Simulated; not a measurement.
# PdSc, PBE: a self-consistent calculation at fixed positions

Program: an electronic-structure code (development build), plane waves with its own PAW datasets. The system is an isolated atom, molecule or cluster in a periodic box.

## Input

Lengths are in Å, energies in eV and positions fractional. Keys for the starting density, mixing and convergence are left out.

```yaml
crystal:
  lattice:
    - [11.55343, 0.0, 0.0]
    - [0.0, 13.72616, 0.0]
    - [0.0, 0.0, 15.168084]
  atoms:
    - { symbol: Pd, position: [0.482321521, 0.395623874, 0.636586865], spin: 2.0 }
    - { symbol: Sc, position: [0.517678479, 0.604376126, 0.363413135], spin: 1.0 }
kpoints:
  mp_grid: { grid: [1, 1, 1], shift: [0.0, 0.0, 0.0] }
magnetization:
  spin_polarized: true
scf:
  occupations: { method: fermi_dirac, width: 0.0183 }
hamiltonian:
  pseudopotentials: { kind: paw }
  xc: pbe
basis:
  ecutwfc: 420
```

## Result

- Free energy: -9100.9515 eV per cell, -4550.4758 eV per atom (its zero depends on the PAW datasets)
- Energy extrapolated to zero smearing: -9100.9515 eV per cell
- Valence electrons: 29
- k-points at the start of the run: 1
- Spin: collinear
- Total spin moment of the cell: about 1.0 μB

Electrons near each atom are the smooth valence density's integral over a sphere (radii in Å: Pd 1.40, Sc 1.40). The spheres may overlap, only waves up to 11 Å⁻¹ are summed, and the values aren't ionic charges. The spin moments are the program's own, from other spheres that don't overlap.

| Atom | Electrons | Spin moment, μB |
|---|---|---|
| Pd 1 | 16.99 | -0.06 |
| Sc 2 | 9.24 | 1.01 |

Long-wave Fourier components of the smooth valence density, as its integral over the cell times exp(-iG·r), in electrons:

| h k l | d, Å | Re | Im |
|---|---|---|---|
| 0 0 1 | 15.168 | -18.5 | 5.40 |
| 0 1 0 | 13.726 | -22.3 | -4.36 |
| 1 0 0 | 11.553 | -27.6 | -0.79 |
| 0 1 1 | 10.178 | 26.9 | -1.43 |
| 0 1 -1 | 10.178 | 1.61 | 7.13 |
| 1 0 1 | 9.191 | 20.0 | -4.85 |
| 1 0 -1 | 9.191 | 15.4 | 5.88 |
| 1 1 0 | 8.839 | 19.5 | 4.95 |
| 1 -1 0 | 8.839 | 23.1 | -3.70 |
| 1 1 1 | 7.637 | -26.4 | 0.65 |
| 1 1 -1 | 7.637 | 1.39 | -7.10 |
| 1 -1 1 | 7.637 | -4.46 | 7.00 |
| 1 -1 -1 | 7.637 | -25.2 | -2.19 |
| 0 0 2 | 7.584 | -3.78 | -7.03 |

This state isn't known to be the ground state.
